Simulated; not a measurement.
# Li4Ir4B4, a composed functional: a self-consistent calculation at fixed positions

Program: an electronic-structure code (development build), plane waves with its own PAW datasets. The cell is strained, with displaced atoms. It was generated, and needn't be a real material.

## Input

Lengths are in Å, energies in eV and positions fractional. Keys for the starting density, mixing and convergence are left out.

```yaml
crystal:
  lattice:
    - [-0.015368, 4.754202, 3.175038]
    - [0.008646, -4.748897, 3.167098]
    - [5.421943, -0.01638, -3.176819]
  atoms:
    - { symbol: Li, position: [0.550224, 0.530687, 0.00335] }
    - { symbol: Li, position: [0.959896, 0.491536, 0.485117] }
    - { symbol: Li, position: [0.986043, 0.511294, 0.97686] }
    - { symbol: Li, position: [0.046096, 0.017562, 0.526656] }
    - { symbol: Ir, position: [0.534204, 0.302184, 0.537133] }
    - { symbol: Ir, position: [0.207315, 0.958303, 0.96058] }
    - { symbol: Ir, position: [0.492738, 0.739965, 0.499551] }
    - { symbol: Ir, position: [0.771074, 0.001949, 0.02082] }
    - { symbol: B, position: [0.193861, 0.26077, 0.235873] }
    - { symbol: B, position: [0.560706, 0.973378, 0.279644] }
    - { symbol: B, position: [0.81414, 0.728756, 0.779062] }
    - { symbol: B, position: [0.470196, 0.040768, 0.775439] }
kpoints:
  mp_grid: { grid: [4, 4, 4], shift: [0.0, 0.5, 0.0] }
magnetization:
  spin_polarized: false
scf:
  occupations: { method: fermi_dirac, width: 0.0508 }
  lower_state_search: "off"
hamiltonian:
  pseudopotentials: { kind: paw }
  xc: { exchange: b88, correlation: pbe }
basis:
  ecutwfc: 420
```

## Result

- Free energy: -49349.0491 eV per cell, -4112.4208 eV per atom (its zero depends on the PAW datasets)
- Energy extrapolated to zero smearing: -49349.0393 eV per cell
- Valence electrons: 92
- k-points at the start of the run: 32
- Spin: not polarised

Electrons near each atom are the smooth valence density's integral over a sphere (radii in Å: Li 1.40, Ir 1.40, B 1.15). The spheres may overlap, only waves up to 11 Å⁻¹ are summed, and the values aren't ionic charges.

| Atom | Electrons |
|---|---|
| Li 1 | 2.83 |
| Li 2 | 2.88 |
| Li 3 | 2.93 |
| Li 4 | 2.77 |
| Ir 5 | 16.21 |
| Ir 6 | 16.40 |
| Ir 7 | 16.12 |
| Ir 8 | 16.41 |
| B 9 | 3.03 |
| B 10 | 2.76 |
| B 11 | 3.68 |
| B 12 | 3.00 |

Long-wave Fourier components of the smooth valence density, as its integral over the cell times exp(-iG·r), in electrons:

| h k l | d, Å | Re | Im |
|---|---|---|---|
| 0 0 1 | 5.418 | 0.38 | 5.42 |
| 1 0 -1 | 4.755 | 26.1 | 1.27 |
| 1 -1 0 | 4.752 | 3.55 | -1.60 |
| 0 1 0 | 4.742 | 20.7 | 4.12 |
| 0 1 -1 | 4.738 | 27.9 | 2.68 |
| 1 0 0 | 4.738 | -19.4 | 3.85 |
| 1 -1 -1 | 3.582 | -10.1 | -0.54 |
| 1 -1 1 | 3.564 | 11.0 | -0.24 |
| 1 1 -1 | 3.171 | -1.17 | 1.16 |
| 1 0 -2 | 2.988 | -16.9 | -1.73 |
| 0 1 1 | 2.981 | 18.4 | 2.93 |
| 0 1 -2 | 2.978 | 14.8 | 1.14 |
| 1 0 1 | 2.975 | 21.2 | -1.62 |
| 2 -1 -1 | 2.747 | -17.4 | 2.50 |

This state isn't known to be the ground state.
